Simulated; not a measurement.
# UFe3B2, PBE: a self-consistent calculation at fixed positions

Program: an electronic-structure code (development build), plane waves with its own PAW datasets. The cell matches entry 1510697 of the Crystallography Open Database, at 1.018 times its volume per atom.

## Input

Lengths are in Å, energies in eV and positions fractional. Keys for the starting density, mixing and convergence are left out.

```yaml
crystal:
  lattice:
    - [2.540789, 4.400771, 0.0]
    - [-2.540789, 4.400771, 0.0]
    - [0.0, 0.0, 3.015143]
  atoms:
    - { symbol: U, position: [0.0, 0.0, 0.0] }
    - { symbol: Fe, position: [0.5, 0.5, 0.5] }
    - { symbol: Fe, position: [0.5, 0.0, 0.5] }
    - { symbol: Fe, position: [0.0, 0.5, 0.5] }
    - { symbol: B, position: [0.3333, 0.3334, 0.0] }
    - { symbol: B, position: [0.6666, 0.6667, 0.0] }
kpoints:
  mp_grid: { grid: [4, 4, 6], shift: [0.0, 0.0, 0.0] }
magnetization:
  spin_polarized: false
scf:
  occupations: { method: fermi_dirac }
  lower_state_search: "off"
hamiltonian:
  pseudopotentials: { kind: paw }
  xc: pbe
basis:
  ecutwfc: 420
```

## Result

- Free energy: -27846.2904 eV per cell, -4641.0484 eV per atom (its zero depends on the PAW datasets)
- Energy extrapolated to zero smearing: -27846.1887 eV per cell
- Valence electrons: 68
- k-points at the start of the run: 28
- Spin: not polarised

Electrons near each atom are the smooth valence density's integral over a sphere (radii in Å: U 1.40, Fe 1.40, B 1.15). The spheres may overlap, only waves up to 11 Å⁻¹ are summed, and the values aren't ionic charges.

| Atom | Electrons |
|---|---|
| U 1 | 11.03 |
| Fe 2 | 16.45 |
| Fe 3 | 16.45 |
| Fe 4 | 16.45 |
| B 5 | 3.08 |
| B 6 | 3.08 |

Long-wave Fourier components of the smooth valence density, as the integral over the cell of the density times exp(-iG·r), in electrons:

| h k l | d, Å | Re | Im |
|---|---|---|---|
| 0 1 0 | 4.401 | -6.84 | 0.00 |
| 1 0 0 | 4.401 | -6.84 | 0.00 |
| 1 1 0 | 4.401 | -6.83 | 0.00 |
| 0 0 1 | 3.015 | -26.3 | 0.00 |
| 1 -1 0 | 2.541 | -4.44 | 0.00 |
| 1 2 0 | 2.541 | -4.44 | 0.00 |
| 2 1 0 | 2.541 | -4.44 | 0.00 |
| 0 1 1 | 2.487 | 12.8 | 0.00 |
| 0 1 -1 | 2.487 | 12.8 | 0.00 |
| 1 0 1 | 2.487 | 12.8 | 0.00 |
| 1 0 -1 | 2.487 | 12.8 | 0.00 |
| 1 1 1 | 2.487 | 12.8 | 0.00 |
| 1 1 -1 | 2.487 | 12.8 | 0.00 |
| 0 2 0 | 2.200 | 29.3 | 0.00 |

This state isn't known to be the ground state. Spin polarisation was switched off, and a magnetic state may lie much lower.
